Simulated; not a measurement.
# Ba2, PBE: a self-consistent calculation at fixed positions

Program: an electronic-structure code (development build), plane waves with its own PAW datasets. The system is an isolated atom, molecule or cluster in a periodic box.

## Input

Lengths are in Å, energies in eV and positions fractional. Keys for the starting density, mixing and convergence are left out.

```yaml
crystal:
  lattice:
    - [11.355769, 0.0, 0.0]
    - [0.0, 10.636825, 0.0]
    - [0.0, 0.0, 7.116509]
  atoms:
    - { symbol: Ba, position: [0.704348, 0.382636, 0.965035] }
    - { symbol: Ba, position: [0.465257, 0.079498, 0.157172] }
kpoints:
  mp_grid: { grid: [1, 1, 1], shift: [0.0, 0.0, 0.0] }
magnetization:
  spin_polarized: false
scf:
  occupations: { method: fermi_dirac }
  lower_state_search: "off"
hamiltonian:
  pseudopotentials: { kind: paw }
  xc: pbe
basis:
  ecutwfc: 420
```

## Result

- Free energy: -11896.2846 eV per cell, -5948.1423 eV per atom (its zero depends on the PAW datasets)
- Energy extrapolated to zero smearing: -11896.1637 eV per cell
- Valence electrons: 20
- k-points at the start of the run: 1
- Spin: not polarised

Electrons near each atom are the smooth valence density's integral over a sphere (radii in Å: Ba 1.40). The spheres may overlap, only waves up to 11 Å⁻¹ are summed, and the values aren't ionic charges.

| Atom | Electrons |
|---|---|
| Ba 1 | 7.24 |
| Ba 2 | 7.24 |

Long-wave Fourier components of the smooth valence density, as its integral over the cell times exp(-iG·r), in electrons:

| h k l | d, Å | Re | Im |
|---|---|---|---|
| 1 0 0 | 11.356 | -11.4 | 6.70 |
| 0 1 0 | 10.637 | 1.23 | -10.3 |
| 1 1 0 | 7.763 | -0.81 | -1.84 |
| 1 -1 0 | 7.763 | -9.66 | -12.7 |
| 0 0 1 | 7.117 | 11.5 | -4.63 |
| 1 0 1 | 6.030 | -8.39 | 10.9 |
| 1 0 -1 | 6.030 | -3.13 | 0.47 |
| 0 1 1 | 5.915 | -3.40 | -12.5 |
| 0 1 -1 | 5.915 | 0.22 | -0.40 |
| 2 0 0 | 5.678 | 0.48 | -0.87 |
| 0 2 0 | 5.318 | 4.16 | 1.01 |
| 1 1 1 | 5.246 | 4.25 | 4.14 |
| 1 1 -1 | 5.246 | -0.24 | -8.10 |
| 1 -1 1 | 5.246 | -7.67 | -4.55 |

This state isn't known to be the ground state.
